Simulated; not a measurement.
# Sn2Er2Au2, PBE: a self-consistent calculation at fixed positions

Program: an electronic-structure code (development build), plane waves with its own PAW datasets. The cell matches entry 1510129 of the Crystallography Open Database, at 1.003 times its volume per atom.

## Input

Lengths are in Å, energies in eV and positions fractional. Keys for the starting density, mixing and convergence are left out.

```yaml
crystal:
  lattice:
    - [0.0, 3.30632984, 3.30632984]
    - [3.30632984, 0.0, 3.30632984]
    - [6.61265969, 6.61265969, 0.0]
  atoms:
    - { symbol: Sn, position: [0.0, 0.0, 0.0] }
    - { symbol: Sn, position: [0.0, 0.0, 0.5] }
    - { symbol: Er, position: [0.5, 0.5, 0.25] }
    - { symbol: Er, position: [0.5, 0.5, 0.75] }
    - { symbol: Au, position: [0.25, 0.25, 0.125] }
    - { symbol: Au, position: [0.25, 0.25, 0.625] }
kpoints:
  mp_grid: { grid: [5, 5, 3], shift: [0.0, 0.0, 0.0] }
magnetization:
  spin_polarized: true
scf:
  occupations: { method: fermi_dirac }
hamiltonian:
  pseudopotentials: { kind: paw }
  xc: pbe
basis:
  ecutwfc: 420
```

## Result

- Free energy: -62526.1790 eV per cell, -10421.0298 eV per atom (its zero depends on the PAW datasets)
- Energy extrapolated to zero smearing: -62526.0437 eV per cell
- Valence electrons: 110
- k-points at the start of the run: 38 (the crystal's symmetry wasn't imposed)
- Spin: collinear
- Total spin moment of the cell: about 5.3 μB

Electrons near each atom are the smooth valence density's integral over a sphere (radii in Å: Sn 1.40, Er 1.40, Au 1.40). The spheres may overlap, only waves up to 11 Å⁻¹ are summed, and the values aren't ionic charges. The spin moments are the program's own, from other spheres that don't overlap.

| Atom | Electrons | Spin moment, μB |
|---|---|---|
| Sn 1 | 12.34 | 0.01 |
| Sn 2 | 12.34 | 0.01 |
| Er 3 | 19.99 | 2.61 |
| Er 4 | 19.99 | 2.61 |
| Au 5 | 18.05 | 0.00 |
| Au 6 | 18.05 | 0.00 |

Long-wave Fourier components of the smooth valence density, as its integral over the cell times exp(-iG·r), in electrons:

| h k l | d, Å | Re | Im |
|---|---|---|---|
| 0 0 2 | 3.818 | -13.5 | -27.9 |
| 1 1 2 | 3.818 | -13.5 | 27.9 |
| 0 1 0 | 3.818 | -13.5 | -27.9 |
| 1 0 0 | 3.818 | -13.5 | -27.9 |
| 0 1 2 | 3.306 | 23.0 | 0.00 |
| 1 0 2 | 3.306 | 23.0 | 0.00 |
| 1 1 0 | 3.306 | 23.0 | 0.00 |
| 1 1 4 | 2.338 | 54.2 | 0.00 |
| 0 1 -2 | 2.338 | 54.2 | 0.00 |
| 1 0 -2 | 2.338 | 54.2 | 0.00 |
| 1 2 2 | 2.338 | 54.2 | 0.00 |
| 1 -1 0 | 2.338 | 54.2 | 0.00 |
| 2 1 2 | 2.338 | 54.2 | 0.00 |
| 0 1 4 | 1.994 | -10.0 | 13.8 |

This state isn't known to be the ground state. An open f shell has many self-consistent states, and a run often ends in a higher one.
